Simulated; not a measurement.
# BeSnNb2Ru2, PBE: a self-consistent calculation at fixed positions

Program: an electronic-structure code (development build), plane waves with its own PAW datasets. The cell is a crystal's, with a point defect. It was generated, and needn't be a real material.

## Input

Lengths are in Å, energies in eV and positions fractional. Keys for the starting density, mixing and convergence are left out.

```yaml
crystal:
  lattice:
    - [-2.92517, -0.045687, 2.941952]
    - [2.837625, -0.002836, 2.854407]
    - [0.042851, 5.743153, -0.048524]
  atoms:
    - { symbol: Be, position: [0.933424, 0.560795, 0.268265] }
    - { symbol: Sn, position: [0.534876, 0.976213, 0.771573] }
    - { symbol: Nb, position: [0.999646, 0.980724, 0.013942] }
    - { symbol: Nb, position: [0.449184, 0.485523, 0.534295] }
    - { symbol: Ru, position: [0.054429, 0.99794, 0.514324] }
    - { symbol: Ru, position: [0.528264, 0.483415, 0.994626] }
kpoints:
  mp_grid: { grid: [4, 5, 3], shift: [0.5, 0.0, 0.0] }
magnetization:
  spin_polarized: false
scf:
  occupations: { method: fermi_dirac }
  lower_state_search: "off"
hamiltonian:
  pseudopotentials: { kind: paw }
  xc: pbe
basis:
  ecutwfc: 420
```

## Result

- Free energy: -26972.0617 eV per cell, -4495.3436 eV per atom (its zero depends on the PAW datasets)
- Energy extrapolated to zero smearing: -26971.9496 eV per cell
- Valence electrons: 74
- k-points at the start of the run: 30
- Spin: not polarised

Electrons near each atom are the smooth valence density's integral over a sphere (radii in Å: Be 1.31, Sn 1.40, Nb 1.40, Ru 1.40). The spheres may overlap, only waves up to 11 Å⁻¹ are summed, and the values aren't ionic charges.

| Atom | Electrons |
|---|---|
| Be 1 | 2.40 |
| Sn 2 | 13.64 |
| Nb 3 | 11.58 |
| Nb 4 | 11.68 |
| Ru 5 | 15.43 |
| Ru 6 | 15.55 |

Long-wave Fourier components of the smooth valence density, as its integral over the cell times exp(-iG·r), in electrons:

| h k l | d, Å | Re | Im |
|---|---|---|---|
| 0 0 1 | 5.742 | 1.68 | 13.3 |
| 1 0 0 | 4.148 | -9.08 | -2.04 |
| 0 1 0 | 4.025 | 9.01 | 1.13 |
| 1 0 -1 | 3.398 | -6.29 | 19.4 |
| 1 0 1 | 3.327 | -7.86 | -2.87 |
| 0 1 -1 | 3.298 | -4.25 | -7.12 |
| 0 1 1 | 3.294 | -5.70 | 8.09 |
| 1 1 0 | 2.897 | 22.1 | 0.23 |
| 1 -1 0 | 2.880 | 22.6 | -2.73 |
| 0 0 2 | 2.871 | 22.4 | -2.58 |
| 1 1 -1 | 2.604 | 0.72 | 5.57 |
| 1 -1 -1 | 2.590 | 2.46 | 3.60 |
| 1 1 1 | 2.569 | -0.55 | -4.27 |
| 1 -1 1 | 2.560 | -3.22 | -5.42 |

This state isn't known to be the ground state.
